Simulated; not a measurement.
# PdMn3N, a composed functional: a self-consistent calculation at fixed positions

Program: an electronic-structure code (development build), plane waves with its own PAW datasets. The cell matches entry 1009045 of the Crystallography Open Database, at 0.989 times its volume per atom.

## Input

Lengths are in Å, energies in eV and positions fractional. Keys for the starting density, mixing and convergence are left out.

```yaml
crystal:
  lattice:
    - [3.964865, 0.0, 0.0]
    - [0.0, 3.964865, 0.0]
    - [0.0, 0.0, 3.964865]
  atoms:
    - { symbol: Pd, position: [0.0, 0.0, 0.0], spin: 1.0 }
    - { symbol: Mn, position: [0.0, 0.5, 0.5], spin: 4.5 }
    - { symbol: Mn, position: [0.5, 0.0, 0.5], spin: 4.5 }
    - { symbol: Mn, position: [0.5, 0.5, 0.0], spin: 4.5 }
    - { symbol: "N", position: [0.5, 0.5, 0.5] }
kpoints:
  mp_grid: { grid: [3, 3, 3], shift: [0, 0, 0] }
magnetization:
  spin_polarized: true
scf:
  occupations: { method: fermi_dirac }
hamiltonian:
  pseudopotentials: { kind: paw }
  xc:
    exchange: pbe
    correlation: pbe
    exx: { coeff: 0.234, omega: 0.25 }
basis:
  ecutwfc: 420
```

## Result

The hybrid ran on the mesh above. Its free energy and density were then corrected to a 5×5×5 mesh, by adding the change that a PBE run showed between the two meshes.

- Free energy: -19055.5380 eV per cell, -3811.1076 eV per atom (its zero depends on the PAW datasets)
- Valence electrons: 68
- Spin: collinear
- Total spin moment of the cell: about 3.8 μB

Electrons near each atom are the smooth valence density's integral over a sphere (radii in Å: Pd 1.40, Mn 1.40, N 1.02). The spheres may overlap, only waves up to 11 Å⁻¹ are summed, and the values aren't ionic charges. The spin moments are the program's own, from other spheres that don't overlap.

| Atom | Electrons | Spin moment, μB |
|---|---|---|
| Pd 1 | 17.48 | 0.06 |
| Mn 2 | 14.67 | -3.48 |
| Mn 3 | 14.68 | 3.51 |
| Mn 4 | 14.68 | 3.51 |
| N 5 | 5.20 | -0.04 |

Long-wave Fourier components of the smooth valence density, as its integral over the cell times exp(-iG·r), in electrons:

| h k l | d, Å | Re | Im |
|---|---|---|---|
| 0 0 1 | 3.965 | -1.90 | 0.00 |
| 0 1 0 | 3.965 | -1.90 | 0.00 |
| 1 0 0 | 3.965 | -1.94 | 0.00 |
| 0 1 1 | 2.804 | 4.35 | 0.00 |
| 0 1 -1 | 2.804 | 4.35 | 0.00 |
| 1 0 1 | 2.804 | 4.35 | 0.00 |
| 1 0 -1 | 2.804 | 4.35 | 0.00 |
| 1 1 0 | 2.804 | 4.35 | 0.00 |
| 1 -1 0 | 2.804 | 4.35 | 0.00 |
| 1 1 1 | 2.289 | 31.8 | 0.00 |
| 1 1 -1 | 2.289 | 31.8 | 0.00 |
| 1 -1 1 | 2.289 | 31.8 | 0.00 |
| 1 -1 -1 | 2.289 | 31.8 | 0.00 |
| 0 0 2 | 1.982 | 31.8 | 0.00 |

This state isn't known to be the ground state.
